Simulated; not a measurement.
# Bi8Ti4, a composed functional: a self-consistent calculation at fixed positions

Program: an electronic-structure code (development build), plane waves with its own PAW datasets. The cell is strained, with displaced atoms. It was generated, and needn't be a real material.

## Input

Lengths are in Å, energies in eV and positions fractional. Keys for the starting density, mixing and convergence are left out.

```yaml
crystal:
  lattice:
    - [-5.826344, 0.000702, -0.000829]
    - [2.914573, 0.000862, 9.841576]
    - [2.912544, 5.215199, 0.001057]
  atoms:
    - { symbol: Bi, position: [0.046036, 0.09272, 0.244768] }
    - { symbol: Bi, position: [0.216077, 0.404606, 0.26822] }
    - { symbol: Bi, position: [0.989414, 0.895277, 0.757774] }
    - { symbol: Bi, position: [0.779168, 0.58837, 0.737654] }
    - { symbol: Bi, position: [0.447787, 0.249929, 0.907249] }
    - { symbol: Bi, position: [0.800872, 0.257088, 0.59698] }
    - { symbol: Bi, position: [0.574393, 0.756182, 0.098834] }
    - { symbol: Bi, position: [0.247213, 0.749445, 0.406742] }
    - { symbol: Ti, position: [0.478175, 0.000101, 0.25291] }
    - { symbol: Ti, position: [0.770387, 0.496117, 0.252097] }
    - { symbol: Ti, position: [0.513217, 0.000488, 0.765792] }
    - { symbol: Ti, position: [0.227322, 0.479583, 0.76016] }
kpoints:
  mp_grid: { grid: [4, 2, 4], shift: [0.0, 0.0, 0.0] }
magnetization:
  spin_polarized: false
scf:
  occupations: { method: fermi_dirac }
  lower_state_search: "off"
hamiltonian:
  pseudopotentials: { kind: paw }
  xc: { exchange: r2scan, correlation: pbe }
basis:
  ecutwfc: 500
```

## Result

- Free energy: -109291.7358 eV per cell, -9107.6447 eV per atom (its zero depends on the PAW datasets)
- Energy extrapolated to zero smearing: -109291.6312 eV per cell
- Valence electrons: 168
- k-points at the start of the run: 20
- Spin: not polarised

Electrons near each atom are the smooth valence density's integral over a sphere (radii in Å: Bi 1.40, Ti 1.40). The spheres may overlap, only waves up to 11 Å⁻¹ are summed, and the values aren't ionic charges.

| Atom | Electrons |
|---|---|
| Bi 1 | 12.89 |
| Bi 2 | 12.90 |
| Bi 3 | 12.88 |
| Bi 4 | 12.88 |
| Bi 5 | 12.92 |
| Bi 6 | 12.94 |
| Bi 7 | 12.88 |
| Bi 8 | 12.88 |
| Ti 9 | 10.74 |
| Ti 10 | 10.71 |
| Ti 11 | 10.71 |
| Ti 12 | 10.77 |

Long-wave Fourier components of the smooth valence density, as the integral over the cell of the density times exp(-iG·r), in electrons:

| h k l | d, Å | Re | Im |
|---|---|---|---|
| 0 1 0 | 9.841 | -0.70 | -1.44 |
| 0 0 1 | 5.215 | -0.04 | -0.18 |
| 1 -1 0 | 4.926 | -5.90 | -1.09 |
| 1 0 0 | 4.925 | -6.91 | -2.09 |
| 1 -1 -1 | 4.925 | 5.04 | -1.74 |
| 1 0 -1 | 4.924 | -3.82 | -0.74 |
| 0 2 0 | 4.921 | 9.25 | 5.71 |
| 0 1 1 | 4.609 | 4.67 | -1.34 |
| 0 1 -1 | 4.608 | 2.53 | 1.18 |
| 1 -2 0 | 4.021 | -7.27 | -2.35 |
| 1 -2 -1 | 4.020 | -9.68 | 5.65 |
| 1 1 0 | 4.020 | -9.46 | -5.04 |
| 1 1 -1 | 4.019 | 5.69 | 3.24 |
| 0 2 1 | 3.580 | -1.77 | -0.88 |

This state isn't known to be the ground state.
